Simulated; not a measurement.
# Li2P2H4O4, a composed functional: a self-consistent calculation at fixed positions

Program: an electronic-structure code (development build), plane waves with its own PAW datasets. The cell is a known structure type with other elements put in, at an estimated volume, with no exact symmetry. It was generated, and needn't be a real material.

## Input

Lengths are in Å, energies in eV and positions fractional. Keys for the starting density, mixing and convergence are left out.

```yaml
crystal:
  lattice:
    - [-0.28370583, 5.37444354, 0.01014326]
    - [4.84364408, -2.93712006, 0.02259195]
    - [2.02381605, -0.12138567, -6.31260199]
  atoms:
    - { symbol: Li, position: [0.236945, 0.990772, 0.015861] }
    - { symbol: Li, position: [0.779046, 0.002247, 0.996109] }
    - { symbol: P, position: [0.803851, 0.610081, 0.727181] }
    - { symbol: P, position: [0.163823, 0.375177, 0.277131] }
    - { symbol: H, position: [0.665579, 0.720967, 0.566327] }
    - { symbol: H, position: [0.948379, 0.269, 0.410123] }
    - { symbol: H, position: [0.354507, 0.314624, 0.421401] }
    - { symbol: H, position: [0.028013, 0.690094, 0.582153] }
    - { symbol: O, position: [0.913848, 0.830511, 0.867546] }
    - { symbol: O, position: [0.08043, 0.154005, 0.131367] }
    - { symbol: O, position: [0.635565, 0.288522, 0.860987] }
    - { symbol: O, position: [0.387274, 0.741676, 0.142437] }
kpoints:
  mp_grid: { grid: [4, 4, 3], shift: [0.0, 0.0, 0.5] }
magnetization:
  spin_polarized: false
scf:
  occupations: { method: fermi_dirac }
  lower_state_search: "off"
hamiltonian:
  pseudopotentials: { kind: paw }
  xc: { exchange: { rpbe: 0.59, rpw86: 0.41 }, correlation: lda }
basis:
  ecutwfc: 420
```

## Result

- Free energy: -4360.8301 eV per cell, -363.4025 eV per atom (its zero depends on the PAW datasets)
- Energy extrapolated to zero smearing: -4360.8301 eV per cell
- Valence electrons: 44
- k-points at the start of the run: 26
- Spin: not polarised

Electrons near each atom are the smooth valence density's integral over a sphere (radii in Å: Li 1.40, P 1.39, H 0.66, O 0.95). The spheres may overlap, only waves up to 11 Å⁻¹ are summed, and the values aren't ionic charges.

| Atom | Electrons |
|---|---|
| Li 1 | 3.97 |
| Li 2 | 4.32 |
| P 3 | 7.45 |
| P 4 | 6.49 |
| H 5 | 0.75 |
| H 6 | 0.94 |
| H 7 | 0.74 |
| H 8 | 0.85 |
| O 9 | 5.87 |
| O 10 | 5.83 |
| O 11 | 5.92 |
| O 12 | 5.74 |

Long-wave Fourier components of the smooth valence density, as its integral over the cell times exp(-iG·r), in electrons:

| h k l | d, Å | Re | Im |
|---|---|---|---|
| 0 0 1 | 6.324 | 15.8 | -0.30 |
| 1 -1 0 | 4.807 | 6.41 | -0.29 |
| 0 1 0 | 4.469 | 3.57 | 0.41 |
| 1 0 0 | 4.403 | 5.33 | 1.08 |
| 0 1 1 | 4.305 | 4.97 | -1.16 |
| 1 -1 -1 | 4.172 | -13.9 | -0.80 |
| 1 0 1 | 3.883 | -13.3 | 0.40 |
| 1 -1 1 | 3.555 | 15.7 | -0.29 |
| 1 0 -1 | 3.393 | 14.1 | 0.21 |
| 0 1 -1 | 3.225 | 10.0 | 1.47 |
| 0 0 2 | 3.162 | -0.64 | -0.06 |
| 0 1 2 | 3.045 | 9.46 | -1.48 |
| 1 -1 -2 | 2.867 | -8.49 | -0.15 |
| 1 -2 -1 | 2.793 | -1.38 | 0.36 |

This state isn't known to be the ground state.
